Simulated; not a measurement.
# PdCs2Cl6, r2SCAN: a self-consistent calculation at fixed positions

Program: an electronic-structure code (development build), plane waves with its own PAW datasets. The cell is a known structure type with other elements put in, then strained and with its atoms displaced. It was generated, and needn't be a real material.

## Input

Lengths are in Å, energies in eV and positions fractional. Keys for the starting density, mixing and convergence are left out.

```yaml
crystal:
  lattice:
    - [-0.133124, 4.974115, 5.044477]
    - [5.086645, -0.071061, 4.982414]
    - [5.021435, 4.846842, -0.005851]
  atoms:
    - { symbol: Pd, position: [0.035593, 0.986926, 0.981213] }
    - { symbol: Cs, position: [0.264821, 0.25434, 0.236047] }
    - { symbol: Cs, position: [0.736647, 0.743611, 0.756068] }
    - { symbol: Cl, position: [0.751112, 0.27354, 0.224896] }
    - { symbol: Cl, position: [0.230892, 0.71556, 0.288836] }
    - { symbol: Cl, position: [0.26045, 0.748027, 0.738685] }
    - { symbol: Cl, position: [0.749279, 0.227805, 0.783501] }
    - { symbol: Cl, position: [0.210057, 0.226384, 0.797479] }
    - { symbol: Cl, position: [0.783616, 0.769201, 0.19857] }
kpoints:
  mp_grid: { grid: [3, 3, 3], shift: [0.5, 0.5, 0.0] }
magnetization:
  spin_polarized: false
scf:
  occupations: { method: fermi_dirac, width: 0.0253 }
  lower_state_search: "off"
hamiltonian:
  pseudopotentials: { kind: paw }
  xc: r2scan
basis:
  ecutwfc: 500
```

## Result

- Free energy: -24870.1951 eV per cell, -2763.3550 eV per atom (its zero depends on the PAW datasets)
- Energy extrapolated to zero smearing: -24870.1951 eV per cell
- Valence electrons: 78
- k-points at the start of the run: 14
- Spin: not polarised

Electrons near each atom are the smooth valence density's integral over a sphere (radii in Å: Pd 1.40, Cs 1.40, Cl 1.28). The spheres may overlap, only waves up to 11 Å⁻¹ are summed, and the values aren't ionic charges.

| Atom | Electrons |
|---|---|
| Pd 1 | 17.33 |
| Cs 2 | 6.70 |
| Cs 3 | 6.70 |
| Cl 4 | 6.10 |
| Cl 5 | 6.13 |
| Cl 6 | 6.13 |
| Cl 7 | 6.15 |
| Cl 8 | 6.40 |
| Cl 9 | 6.21 |

Long-wave Fourier components of the smooth valence density, as the integral over the cell of the density times exp(-iG·r), in electrons:

| h k l | d, Å | Re | Im |
|---|---|---|---|
| 1 0 0 | 5.927 | 17.2 | -3.27 |
| 0 1 0 | 5.831 | 15.4 | 1.30 |
| 0 0 1 | 5.730 | 20.1 | 1.89 |
| 1 1 1 | 5.723 | 17.8 | -0.31 |
| 0 1 1 | 5.117 | 13.8 | 1.89 |
| 1 1 0 | 5.016 | 14.4 | -1.03 |
| 1 0 1 | 4.943 | 14.2 | 1.19 |
| 1 -1 0 | 3.627 | 11.8 | -3.25 |
| 1 0 -1 | 3.606 | 12.4 | -0.90 |
| 1 2 1 | 3.559 | 12.0 | 2.60 |
| 2 1 1 | 3.540 | 12.0 | -4.36 |
| 0 1 -1 | 3.502 | 13.2 | -5.48 |
| 1 1 2 | 3.487 | 11.9 | 2.84 |
| 1 -1 -1 | 3.119 | 15.2 | -4.91 |

This state isn't known to be the ground state.
